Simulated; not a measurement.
# Ga4Ba, PBE: a self-consistent calculation at fixed positions

Program: an electronic-structure code (development build), plane waves with its own PAW datasets. The cell matches entry 2311014 of the Crystallography Open Database, at 1.036 times its volume per atom.

## Input

Lengths are in Å, energies in eV and positions fractional. Keys for the starting density, mixing and convergence are left out.

```yaml
crystal:
  lattice:
    - [0.0, 4.613586, 0.0]
    - [4.613586, 0.0, 0.0]
    - [2.306793, 2.306793, -5.468516]
  atoms:
    - { symbol: Ga, position: [0.75, 0.25, 0.5] }
    - { symbol: Ga, position: [0.25, 0.75, 0.5] }
    - { symbol: Ga, position: [0.377, 0.377, 0.246] }
    - { symbol: Ga, position: [0.623, 0.623, 0.754] }
    - { symbol: Ba, position: [0.0, 0.0, 0.0] }
kpoints:
  mp_grid: { grid: [4, 4, 4], shift: [0.0, 0.0, 0.0] }
magnetization:
  spin_polarized: false
scf:
  occupations: { method: fermi_dirac }
  lower_state_search: "off"
hamiltonian:
  pseudopotentials: { kind: paw }
  xc: pbe
basis:
  ecutwfc: 420
```

## Result

- Free energy: -21083.9430 eV per cell, -4216.7886 eV per atom (its zero depends on the PAW datasets)
- Energy extrapolated to zero smearing: -21083.9157 eV per cell
- Valence electrons: 62
- k-points at the start of the run: 13
- Spin: not polarised

Electrons near each atom are the smooth valence density's integral over a sphere (radii in Å: Ga 1.40, Ba 1.40). The spheres may overlap, only waves up to 11 Å⁻¹ are summed, and the values aren't ionic charges.

| Atom | Electrons |
|---|---|
| Ga 1 | 11.95 |
| Ga 2 | 11.95 |
| Ga 3 | 12.03 |
| Ga 4 | 12.03 |
| Ba 5 | 7.31 |

Long-wave Fourier components of the smooth valence density, as its integral over the cell times exp(-iG·r), in electrons:

| h k l | d, Å | Re | Im |
|---|---|---|---|
| 0 0 1 | 5.468 | -15.4 | 0.00 |
| 0 1 0 | 4.251 | -9.69 | 0.00 |
| 0 1 1 | 4.251 | -9.69 | 0.00 |
| 1 0 0 | 4.251 | -9.69 | 0.00 |
| 1 0 1 | 4.251 | -9.69 | 0.00 |
| 1 1 1 | 3.262 | 3.86 | 0.00 |
| 1 -1 0 | 3.262 | 3.86 | 0.00 |
| 0 1 2 | 2.860 | 15.1 | 0.00 |
| 0 1 -1 | 2.860 | 15.1 | 0.00 |
| 1 0 2 | 2.860 | 15.1 | 0.00 |
| 1 0 -1 | 2.860 | 15.1 | 0.00 |
| 1 1 0 | 2.802 | 20.9 | 0.00 |
| 1 1 2 | 2.802 | 20.9 | 0.00 |
| 1 -1 1 | 2.802 | 20.9 | 0.00 |

This state isn't known to be the ground state.
